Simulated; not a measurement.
# PLiS4Rh, PBEsol: a self-consistent calculation at fixed positions

Program: an electronic-structure code (development build), plane waves with its own PAW datasets. The cell is a slab in vacuum. It was generated, and needn't be a real material.

## Input

Lengths are in Å, energies in eV and positions fractional. Keys for the starting density, mixing and convergence are left out.

```yaml
crystal:
  lattice:
    - [5.514207, 0.0, 0.0]
    - [0.024364, -5.492598, 0.0]
    - [0.0, 0.0, 20.19807587]
  atoms:
    - { symbol: P, position: [0.441011, 0.951907, 0.47172216] }
    - { symbol: Li, position: [0.944537, 0.941528, 0.57421909] }
    - { symbol: S, position: [0.217981, 0.692966, 0.5184395] }
    - { symbol: S, position: [0.209881, 0.141806, 0.42254399] }
    - { symbol: S, position: [0.663785, 0.142738, 0.51682603] }
    - { symbol: S, position: [0.676783, 0.728197, 0.42083217] }
    - { symbol: Rh, position: [0.426082, 0.425541, 0.57916784] }
kpoints:
  mp_grid: { grid: [3, 4, 1], shift: [0.5, 0.5, 0.0] }
magnetization:
  spin_polarized: false
scf:
  occupations: { method: fermi_dirac, width: 0.0247 }
  lower_state_search: "off"
hamiltonian:
  pseudopotentials: { kind: paw }
  xc: pbesol
efield:
  axis: 3
  dipole_correction: true
  amplitude: 0.086
basis:
  ecutwfc: 420
```

## Result

- Free energy: -10818.8616 eV per cell, -1545.5517 eV per atom (its zero depends on the PAW datasets)
- Energy extrapolated to zero smearing: -10818.8488 eV per cell
- Valence electrons: 49
- k-points at the start of the run: 6
- Spin: not polarised

Electrons near each atom are the smooth valence density's integral over a sphere (radii in Å: P 1.39, Li 1.40, S 1.32, Rh 1.40). The spheres may overlap, only waves up to 11 Å⁻¹ are summed, and the values aren't ionic charges.

| Atom | Electrons |
|---|---|
| P 1 | 6.09 |
| Li 2 | 2.74 |
| S 3 | 5.48 |
| S 4 | 5.41 |
| S 5 | 5.70 |
| S 6 | 5.22 |
| Rh 7 | 16.10 |

Long-wave Fourier components of the smooth valence density, as its integral over the cell times exp(-iG·r), in electrons:

| h k l | d, Å | Re | Im |
|---|---|---|---|
| 0 0 1 | 20.198 | -44.3 | 4.07 |
| 0 0 2 | 10.099 | 31.9 | -7.26 |
| 0 0 3 | 6.733 | -15.8 | 8.93 |
| 1 0 0 | 5.514 | -16.7 | -8.04 |
| 0 1 0 | 5.493 | -3.91 | -2.93 |
| 1 0 1 | 5.319 | 17.4 | 2.79 |
| 1 0 -1 | 5.319 | 12.4 | 11.5 |
| 0 1 1 | 5.300 | 6.22 | -4.40 |
| 0 1 -1 | 5.300 | -0.39 | 9.20 |
| 0 0 4 | 5.050 | 0.87 | -8.72 |
| 1 0 2 | 4.840 | -14.4 | 2.56 |
| 1 0 -2 | 4.840 | -5.91 | -12.2 |
| 0 1 2 | 4.825 | -5.85 | 10.5 |
| 0 1 -2 | 4.825 | 5.28 | -12.5 |

This state isn't known to be the ground state.
